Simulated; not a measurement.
# Ho2B4C3, PBE: a self-consistent calculation at fixed positions

Program: an electronic-structure code (development build), plane waves with its own PAW datasets. The cell is a crystal's, with a point defect. It was generated, and needn't be a real material.

## Input

Lengths are in Å, energies in eV and positions fractional. Keys for the starting density, mixing and convergence are left out.

```yaml
crystal:
  lattice:
    - [5.40377, -0.10618, -0.019869]
    - [-0.10618, 5.317193, -0.027588]
    - [-0.013154, -0.018264, 3.508254]
  atoms:
    - { symbol: Ho, position: [0.005092, 0.002289, 0.999382] }
    - { symbol: Ho, position: [0.498494, 0.508089, 0.9939] }
    - { symbol: B, position: [0.367577, 0.857591, 0.478835] }
    - { symbol: B, position: [0.140363, 0.361064, 0.49663] }
    - { symbol: B, position: [0.634654, 0.133464, 0.496995] }
    - { symbol: B, position: [0.864141, 0.645883, 0.493113] }
    - { symbol: C, position: [0.335542, 0.164126, 0.498774] }
    - { symbol: C, position: [0.836818, 0.341028, 0.504589] }
    - { symbol: C, position: [0.660676, 0.835711, 0.499471] }
kpoints:
  mp_grid: { grid: [4, 4, 5], shift: [0.5, 0.5, 0.0] }
magnetization:
  spin_polarized: false
scf:
  occupations: { method: cold, width: 0.0877 }
  lower_state_search: "off"
hamiltonian:
  pseudopotentials: { kind: paw }
  xc: pbe
basis:
  ecutwfc: 420
```

## Result

- Free energy: -24010.5444 eV per cell, -2667.8383 eV per atom (its zero depends on the PAW datasets)
- Energy extrapolated to zero smearing: -24010.5504 eV per cell
- Valence electrons: 66
- k-points at the start of the run: 40
- Spin: not polarised

Electrons near each atom are the smooth valence density's integral over a sphere (radii in Å: Ho 1.40, B 1.15, C 1.06). The spheres may overlap, only waves up to 11 Å⁻¹ are summed, and the values aren't ionic charges.

| Atom | Electrons |
|---|---|
| Ho 1 | 19.11 |
| Ho 2 | 19.12 |
| B 3 | 3.17 |
| B 4 | 3.31 |
| B 5 | 3.76 |
| B 6 | 3.32 |
| C 7 | 4.23 |
| C 8 | 4.22 |
| C 9 | 4.30 |

Long-wave Fourier components of the smooth valence density, as its integral over the cell times exp(-iG·r), in electrons:

| h k l | d, Å | Re | Im |
|---|---|---|---|
| 1 0 0 | 5.401 | -1.90 | 2.08 |
| 0 1 0 | 5.314 | 1.76 | -2.02 |
| 1 -1 0 | 3.865 | 28.3 | 0.76 |
| 1 1 0 | 3.715 | 23.3 | -3.91 |
| 0 0 1 | 3.508 | 15.1 | 0.31 |
| 1 0 -1 | 2.952 | 1.45 | -2.24 |
| 0 1 -1 | 2.942 | -1.34 | 3.00 |
| 1 0 1 | 2.932 | 1.10 | -2.91 |
| 0 1 1 | 2.913 | -0.96 | 1.80 |
| 2 0 0 | 2.700 | 21.4 | 1.27 |
| 0 2 0 | 2.657 | 20.9 | 0.25 |
| 1 -1 1 | 2.600 | 26.1 | 1.07 |
| 1 -1 -1 | 2.595 | 26.1 | -0.13 |
| 1 1 -1 | 2.567 | 29.0 | 0.06 |

This state isn't known to be the ground state.
